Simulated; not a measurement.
# CoSc3C4, a composed functional: a self-consistent calculation at fixed positions

Program: an electronic-structure code (development build), plane waves with its own PAW datasets. The cell is strained, with displaced atoms. It was generated, and needn't be a real material.

## Input

Lengths are in Å, energies in eV and positions fractional. Keys for the starting density, mixing and convergence are left out.

```yaml
crystal:
  lattice:
    - [-0.009531, 4.427587, 0.042357]
    - [3.362696, -0.007403, 0.017275]
    - [1.646076, 2.151991, -5.93972]
  atoms:
    - { symbol: Co, position: [0.015506, 0.495754, 0.001451] }
    - { symbol: Sc, position: [0.493084, 0.972496, 0.015702] }
    - { symbol: Sc, position: [0.792176, 0.766287, 0.364497] }
    - { symbol: Sc, position: [0.179799, 0.199627, 0.633721] }
    - { symbol: C, position: [0.460421, 0.626703, 0.747832] }
    - { symbol: C, position: [0.787738, 0.646574, 0.724214] }
    - { symbol: C, position: [0.526579, 0.384163, 0.247843] }
    - { symbol: C, position: [0.194229, 0.308764, 0.251315] }
kpoints:
  mp_grid: { grid: [3, 4, 2], shift: [0, 0, 0] }
magnetization:
  spin_polarized: false
scf:
  occupations: { method: fermi_dirac }
hamiltonian:
  pseudopotentials: { kind: paw }
  xc:
    exchange: hjs_pbesol
    correlation: pbesol
    exx: { coeff: 0.332, omega: 0.155 }
basis:
  ecutwfc: 420
```

## Result

The hybrid ran on the mesh above. Its free energy and density were then corrected to a 4×6×3 mesh, by adding the change that a PBEsol run showed between the two meshes.

- Free energy: -12463.2385 eV per cell, -1557.9048 eV per atom (its zero depends on the PAW datasets)
- Valence electrons: 66
- k-points at the start of the run: 14
- Spin: not polarised

Electrons near each atom are the smooth valence density's integral over a sphere (radii in Å: Co 1.39, Sc 1.40, C 1.06). The spheres may overlap, only waves up to 11 Å⁻¹ are summed, and the values aren't ionic charges.

| Atom | Electrons |
|---|---|
| Co 1 | 17.23 |
| Sc 2 | 9.97 |
| Sc 3 | 9.92 |
| Sc 4 | 9.76 |
| C 5 | 4.19 |
| C 6 | 4.14 |
| C 7 | 4.15 |
| C 8 | 4.10 |

Long-wave Fourier components of the smooth valence density, as its integral over the cell times exp(-iG·r), in electrons:

| h k l | d, Å | Re | Im |
|---|---|---|---|
| 0 0 1 | 5.968 | 12.0 | -1.26 |
| 1 0 0 | 4.177 | 7.81 | -1.42 |
| 1 0 1 | 4.125 | 9.33 | -1.11 |
| 0 1 0 | 3.245 | -9.89 | 0.96 |
| 0 1 1 | 3.228 | -6.10 | 0.30 |
| 1 0 -1 | 2.988 | -1.96 | -3.18 |
| 0 0 2 | 2.984 | 8.10 | -2.29 |
| 1 0 2 | 2.931 | -1.70 | -1.50 |
| 1 -1 0 | 2.683 | -0.86 | 1.92 |
| 1 1 1 | 2.672 | -3.50 | 2.79 |
| 0 1 -1 | 2.581 | -9.31 | 0.21 |
| 0 1 2 | 2.555 | -11.5 | -0.80 |
| 1 1 0 | 2.457 | -25.2 | -2.76 |
| 1 -1 -1 | 2.451 | -21.8 | 2.29 |

This state isn't known to be the ground state.
